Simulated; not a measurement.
# CoPt4Cr2, r2SCAN: a self-consistent calculation at fixed positions

Program: an electronic-structure code (development build), plane waves with its own PAW datasets. The cell is a crystal's, with a point defect. It was generated, and needn't be a real material.

## Input

Lengths are in Å, energies in eV and positions fractional. Keys for the starting density, mixing and convergence are left out.

```yaml
crystal:
  lattice:
    - [3.800768, -0.108049, 0.014461]
    - [-0.108049, 3.921138, 0.10164]
    - [0.028369, 0.199395, 7.386261]
  atoms:
    - { symbol: Co, position: [0.505635, 0.509872, 0.010284] }
    - { symbol: Pt, position: [0.992428, 0.513773, 0.244708] }
    - { symbol: Pt, position: [0.984646, 0.510809, 0.751366] }
    - { symbol: Pt, position: [0.501371, 0.997323, 0.255443] }
    - { symbol: Pt, position: [0.499881, 1.3e-05, 0.750932] }
    - { symbol: Cr, position: [0.008476, 0.991922, 0.993649] }
    - { symbol: Cr, position: [0.993181, 0.000682, 0.505366] }
kpoints:
  mp_grid: { grid: [5, 5, 3], shift: [0.0, 0.0, 0.5] }
magnetization:
  spin_polarized: false
scf:
  occupations: { method: gaussian, width: 0.0502 }
  lower_state_search: "off"
hamiltonian:
  pseudopotentials: { kind: paw }
  xc: r2scan
basis:
  ecutwfc: 500
```

## Result

- Free energy: -62041.2426 eV per cell, -8863.0347 eV per atom (its zero depends on the PAW datasets)
- Energy extrapolated to zero smearing: -62041.2319 eV per cell
- Valence electrons: 117
- k-points at the start of the run: 38
- Spin: not polarised

Electrons near each atom are the smooth valence density's integral over a sphere (radii in Å: Co 1.39, Pt 1.40, Cr 1.40). The spheres may overlap, only waves up to 11 Å⁻¹ are summed, and the values aren't ionic charges.

| Atom | Electrons |
|---|---|
| Co 1 | 16.79 |
| Pt 2 | 17.13 |
| Pt 3 | 17.12 |
| Pt 4 | 17.11 |
| Pt 5 | 17.14 |
| Cr 6 | 13.48 |
| Cr 7 | 13.24 |

Long-wave Fourier components of the smooth valence density, as its integral over the cell times exp(-iG·r), in electrons:

| h k l | d, Å | Re | Im |
|---|---|---|---|
| 0 0 1 | 7.378 | 16.2 | -0.07 |
| 0 1 0 | 3.912 | 7.51 | 3.66 |
| 1 0 0 | 3.796 | 7.17 | 2.35 |
| 0 0 2 | 3.689 | -16.2 | -1.26 |
| 0 1 1 | 3.535 | -13.8 | 3.06 |
| 1 0 1 | 3.389 | -12.8 | 1.09 |
| 0 1 -1 | 3.383 | -14.5 | -0.15 |
| 1 0 -1 | 3.362 | -11.9 | -2.01 |
| 1 -1 0 | 2.804 | -10.5 | -2.97 |
| 0 1 2 | 2.758 | 5.56 | 2.42 |
| 1 0 2 | 2.659 | 5.44 | -0.74 |
| 1 1 0 | 2.651 | -9.41 | -0.80 |
| 1 -1 -1 | 2.649 | 10.9 | -0.94 |
| 1 0 -2 | 2.633 | 5.13 | -1.50 |

This state isn't known to be the ground state.
